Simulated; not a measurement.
# C6Sr2Sn6, PBE: a self-consistent calculation at fixed positions

Program: an electronic-structure code (development build), plane waves with its own PAW datasets. The cell is a known structure type with other elements put in, at an estimated volume. It was generated, and needn't be a real material.

## Input

Lengths are in Å, energies in eV and positions fractional. Keys for the starting density, mixing and convergence are left out.

```yaml
crystal:
  lattice:
    - [3.93653, 0.0, 0.0]
    - [-1.968265, 3.409141, 0.0]
    - [0.0, 0.0, 19.683825]
  atoms:
    - { symbol: C, position: [0.3333, 0.6667, 0.25] }
    - { symbol: C, position: [0.6666, 0.3333, 0.75] }
    - { symbol: C, position: [0.3333, 0.6667, 0.5876] }
    - { symbol: C, position: [0.6666, 0.3333, 0.0876] }
    - { symbol: C, position: [0.3333, 0.6667, 0.9124] }
    - { symbol: C, position: [0.6667, 0.3334, 0.4124] }
    - { symbol: Sr, position: [0.0, 0.0, 0.0] }
    - { symbol: Sr, position: [0.0, 0.0, 0.5] }
    - { symbol: Sn, position: [0.3333, 0.6667, 0.1293] }
    - { symbol: Sn, position: [0.6666, 0.3333, 0.6293] }
    - { symbol: Sn, position: [0.3333, 0.6667, 0.3707] }
    - { symbol: Sn, position: [0.6667, 0.3334, 0.8707] }
    - { symbol: Sn, position: [0.3333, 0.6667, 0.75] }
    - { symbol: Sn, position: [0.6666, 0.3333, 0.25] }
kpoints:
  mp_grid: { grid: [5, 5, 1], shift: [0.0, 0.0, 0.0] }
magnetization:
  spin_polarized: false
scf:
  occupations: { method: gaussian, width: 0.1094 }
  lower_state_search: "off"
hamiltonian:
  pseudopotentials: { kind: paw }
  xc: pbe
basis:
  ecutwfc: 420
```

## Result

- Free energy: -44725.9511 eV per cell, -3194.7108 eV per atom (its zero depends on the PAW datasets)
- Energy extrapolated to zero smearing: -44725.9361 eV per cell
- Valence electrons: 128
- k-points at the start of the run: 13
- Spin: not polarised

Electrons near each atom are the smooth valence density's integral over a sphere (radii in Å: C 1.06, Sr 1.40, Sn 1.40). The spheres may overlap, only waves up to 11 Å⁻¹ are summed, and the values aren't ionic charges.

| Atom | Electrons |
|---|---|
| C 1 | 3.66 |
| C 2 | 3.66 |
| C 3 | 3.45 |
| C 4 | 3.45 |
| C 5 | 3.45 |
| C 6 | 3.45 |
| Sr 7 | 8.12 |
| Sr 8 | 8.12 |
| Sn 9 | 12.27 |
| Sn 10 | 12.27 |
| Sn 11 | 12.27 |
| Sn 12 | 12.27 |
| Sn 13 | 12.31 |
| Sn 14 | 12.31 |

Long-wave Fourier components of the smooth valence density, as its integral over the cell times exp(-iG·r), in electrons:

| h k l | d, Å | Re | Im |
|---|---|---|---|
| 0 0 2 | 9.842 | -11.5 | 0.00 |
| 0 0 4 | 4.921 | -8.78 | 0.00 |
| 0 1 0 | 3.409 | -24.5 | 0.00 |
| 1 0 0 | 3.409 | -24.5 | -0.01 |
| 1 -1 0 | 3.409 | -24.5 | -0.01 |
| 0 1 1 | 3.359 | 6.74 | 0.00 |
| 0 1 -1 | 3.359 | -6.74 | 0.00 |
| 1 0 1 | 3.359 | -6.74 | 0.00 |
| 1 0 -1 | 3.359 | 6.75 | 0.00 |
| 1 -1 1 | 3.359 | 6.74 | 0.00 |
| 1 -1 -1 | 3.359 | -6.74 | 0.00 |
| 0 0 6 | 3.281 | -17.1 | 0.00 |
| 0 1 2 | 3.221 | 19.8 | -0.01 |
| 0 1 -2 | 3.221 | 19.8 | 0.01 |

This state isn't known to be the ground state.
